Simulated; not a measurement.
# ZrNi3B2, PBE: a self-consistent calculation at fixed positions

Program: an electronic-structure code (development build), plane waves with its own PAW datasets. The cell is a known structure type with other elements put in, then strained and with its atoms displaced. It was generated, and needn't be a real material.

## Input

Lengths are in Å, energies in eV and positions fractional. Keys for the starting density, mixing and convergence are left out.

```yaml
crystal:
  lattice:
    - [2.375504, 4.087147, -0.008546]
    - [-2.346044, 4.070139, -0.014065]
    - [0.003454, -0.008169, 2.964414]
  atoms:
    - { symbol: Zr, position: [0.005487, 0.995381, 0.982268] }
    - { symbol: Ni, position: [0.50193, 0.512821, 0.48486] }
    - { symbol: Ni, position: [0.504222, 0.983434, 0.511224] }
    - { symbol: Ni, position: [0.989038, 0.492968, 0.501103] }
    - { symbol: B, position: [0.321638, 0.341597, 0.000435] }
    - { symbol: B, position: [0.661787, 0.674947, 0.984851] }
kpoints:
  mp_grid: { grid: [5, 5, 6], shift: [0.0, 0.0, 0.0] }
magnetization:
  spin_polarized: false
scf:
  occupations: { method: gaussian, width: 0.0934 }
  lower_state_search: "off"
hamiltonian:
  pseudopotentials: { kind: paw }
  xc: pbe
basis:
  ecutwfc: 420
```

## Result

- Free energy: -22016.6191 eV per cell, -3669.4365 eV per atom (its zero depends on the PAW datasets)
- Energy extrapolated to zero smearing: -22016.6072 eV per cell
- Valence electrons: 72
- k-points at the start of the run: 76
- Spin: not polarised

Electrons near each atom are the smooth valence density's integral over a sphere (radii in Å: Zr 1.40, Ni 1.38, B 1.15). The spheres may overlap, only waves up to 11 Å⁻¹ are summed, and the values aren't ionic charges.

| Atom | Electrons |
|---|---|
| Zr 1 | 10.29 |
| Ni 2 | 18.82 |
| Ni 3 | 18.86 |
| Ni 4 | 18.83 |
| B 5 | 3.16 |
| B 6 | 3.48 |

Long-wave Fourier components of the smooth valence density, as its integral over the cell times exp(-iG·r), in electrons:

| h k l | d, Å | Re | Im |
|---|---|---|---|
| 1 0 0 | 4.099 | -9.28 | 1.28 |
| 1 1 0 | 4.079 | -9.31 | -4.40 |
| 0 1 0 | 4.074 | -9.33 | 2.50 |
| 0 0 1 | 2.964 | -32.0 | 0.55 |
| 1 1 -1 | 2.404 | 15.2 | 5.02 |
| 1 0 -1 | 2.403 | 15.4 | -2.29 |
| 0 1 -1 | 2.402 | 15.5 | -3.84 |
| 1 0 1 | 2.401 | 15.3 | -0.67 |
| 1 1 1 | 2.392 | 15.3 | 1.71 |
| 0 1 1 | 2.391 | 15.2 | 0.85 |
| 2 1 0 | 2.364 | -5.65 | -0.38 |
| 1 -1 0 | 2.361 | -5.83 | 2.00 |
| 1 2 0 | 2.349 | -5.69 | 1.74 |
| 2 0 0 | 2.050 | 34.5 | 0.30 |

This state isn't known to be the ground state.
